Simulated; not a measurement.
# H8Na2Ga2, r2SCAN: a self-consistent calculation at fixed positions

Program: an electronic-structure code (development build), plane waves with its own PAW datasets. The cell is strained, with displaced atoms. It was generated, and needn't be a real material.

## Input

Lengths are in Å, energies in eV and positions fractional. Keys for the starting density, mixing and convergence are left out.

```yaml
crystal:
  lattice:
    - [3.508878, 3.258791, 0.040829]
    - [3.483183, -3.230842, -0.016102]
    - [-0.024804, -0.062116, -7.131135]
  atoms:
    - { symbol: H, position: [0.159512, 0.202811, 0.744728] }
    - { symbol: H, position: [0.833414, 0.78942, 0.240916] }
    - { symbol: H, position: [0.191428, 0.174203, 0.245421] }
    - { symbol: H, position: [0.787092, 0.826475, 0.748322] }
    - { symbol: H, position: [0.715259, 0.309538, 0.580119] }
    - { symbol: H, position: [0.322431, 0.703211, 0.082244] }
    - { symbol: H, position: [0.305766, 0.68645, 0.427353] }
    - { symbol: H, position: [0.693947, 0.297819, 0.931618] }
    - { symbol: Na, position: [0.377709, 0.639425, 0.748186] }
    - { symbol: Na, position: [0.645274, 0.370291, 0.241034] }
    - { symbol: Ga, position: [0.829102, 0.135795, 0.752391] }
    - { symbol: Ga, position: [0.160985, 0.83357, 0.248288] }
kpoints:
  mp_grid: { grid: [4, 4, 3], shift: [0.5, 0.0, 0.0] }
magnetization:
  spin_polarized: false
scf:
  occupations: { method: cold, width: 0.0255 }
  lower_state_search: "off"
hamiltonian:
  pseudopotentials: { kind: paw }
  xc: r2scan
basis:
  ecutwfc: 500
```

## Result

- Free energy: -10687.0789 eV per cell, -890.5899 eV per atom (its zero depends on the PAW datasets)
- Energy extrapolated to zero smearing: -10687.0789 eV per cell
- Valence electrons: 52
- k-points at the start of the run: 24
- Spin: not polarised

Electrons near each atom are the smooth valence density's integral over a sphere (radii in Å: H 0.66, Na 1.40, Ga 1.40). The spheres may overlap, only waves up to 11 Å⁻¹ are summed, and the values aren't ionic charges.

| Atom | Electrons |
|---|---|
| H 1 | 0.67 |
| H 2 | 0.69 |
| H 3 | 0.67 |
| H 4 | 0.73 |
| H 5 | 0.71 |
| H 6 | 0.72 |
| H 7 | 0.70 |
| H 8 | 0.69 |
| Na 9 | 8.19 |
| Na 10 | 8.18 |
| Ga 11 | 12.63 |
| Ga 12 | 12.58 |

Long-wave Fourier components of the smooth valence density, as the integral over the cell of the density times exp(-iG·r), in electrons:

| h k l | d, Å | Re | Im |
|---|---|---|---|
| 0 0 1 | 7.130 | 0.72 | -0.03 |
| 1 0 0 | 4.775 | 1.13 | 1.19 |
| 0 1 0 | 4.738 | 2.65 | 1.48 |
| 1 0 -1 | 4.000 | 8.49 | 1.85 |
| 0 1 1 | 3.961 | 7.54 | 1.61 |
| 1 0 1 | 3.936 | -8.85 | -0.80 |
| 0 1 -1 | 3.931 | -7.37 | -2.37 |
| 0 0 2 | 3.565 | -35.1 | -1.23 |
| 1 1 0 | 3.496 | 34.2 | 0.69 |
| 1 -1 0 | 3.244 | -8.65 | 0.82 |
| 1 1 -1 | 3.147 | 2.11 | 0.30 |
| 1 1 1 | 3.130 | -1.08 | -0.24 |
| 1 -1 -1 | 2.973 | 29.3 | -2.05 |
| 1 -1 1 | 2.934 | -29.3 | 1.07 |

This state isn't known to be the ground state.
